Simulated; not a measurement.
# CaPb3, PBE: a self-consistent calculation at fixed positions

Program: an electronic-structure code (development build), plane waves with its own PAW datasets. The cell is strained, with displaced atoms. It was generated, and needn't be a real material.

## Input

Lengths are in Å, energies in eV and positions fractional. Keys for the starting density, mixing and convergence are left out.

```yaml
crystal:
  lattice:
    - [4.865577, 0.005074, 0.00445]
    - [0.005074, 4.871902, -0.001668]
    - [0.00445, -0.001668, 4.869185]
  atoms:
    - { symbol: Ca, position: [0.043986, 0.980901, 0.00218] }
    - { symbol: Pb, position: [0.020321, 0.52083, 0.518308] }
    - { symbol: Pb, position: [0.508228, 0.051253, 0.536689] }
    - { symbol: Pb, position: [0.541199, 0.492645, 0.955086] }
kpoints:
  mp_grid: { grid: [4, 4, 4], shift: [0.0, 0.5, 0.0] }
magnetization:
  spin_polarized: false
scf:
  occupations: { method: fermi_dirac }
  lower_state_search: "off"
hamiltonian:
  pseudopotentials: { kind: paw }
  xc: pbe
basis:
  ecutwfc: 420
```

## Result

- Free energy: -37537.0934 eV per cell, -9384.2733 eV per atom (its zero depends on the PAW datasets)
- Energy extrapolated to zero smearing: -37537.0729 eV per cell
- Valence electrons: 52
- k-points at the start of the run: 32
- Spin: not polarised

Electrons near each atom are the smooth valence density's integral over a sphere (radii in Å: Ca 1.40, Pb 1.40). The spheres may overlap, only waves up to 11 Å⁻¹ are summed, and the values aren't ionic charges.

| Atom | Electrons |
|---|---|
| Ca 1 | 8.44 |
| Pb 2 | 12.06 |
| Pb 3 | 12.08 |
| Pb 4 | 12.08 |

Long-wave Fourier components of the smooth valence density, as its integral over the cell times exp(-iG·r), in electrons:

| h k l | d, Å | Re | Im |
|---|---|---|---|
| 0 1 0 | 4.872 | -3.64 | -1.57 |
| 0 0 1 | 4.869 | -3.21 | 6.57 |
| 1 0 0 | 4.866 | -3.14 | -0.14 |
| 1 1 0 | 3.446 | -1.78 | 2.53 |
| 0 1 -1 | 3.445 | -2.17 | 3.46 |
| 1 0 1 | 3.445 | -2.72 | -2.27 |
| 0 1 1 | 3.443 | -0.97 | 0.34 |
| 1 -1 0 | 3.439 | -2.94 | -7.25 |
| 1 0 -1 | 3.439 | -1.52 | 4.38 |
| 1 1 1 | 2.814 | 24.3 | -6.90 |
| 1 1 -1 | 2.812 | 25.1 | -6.03 |
| 1 -1 1 | 2.812 | 25.6 | -2.76 |
| 1 -1 -1 | 2.807 | 23.6 | -1.66 |
| 0 2 0 | 2.436 | 20.4 | -3.38 |

This state isn't known to be the ground state.
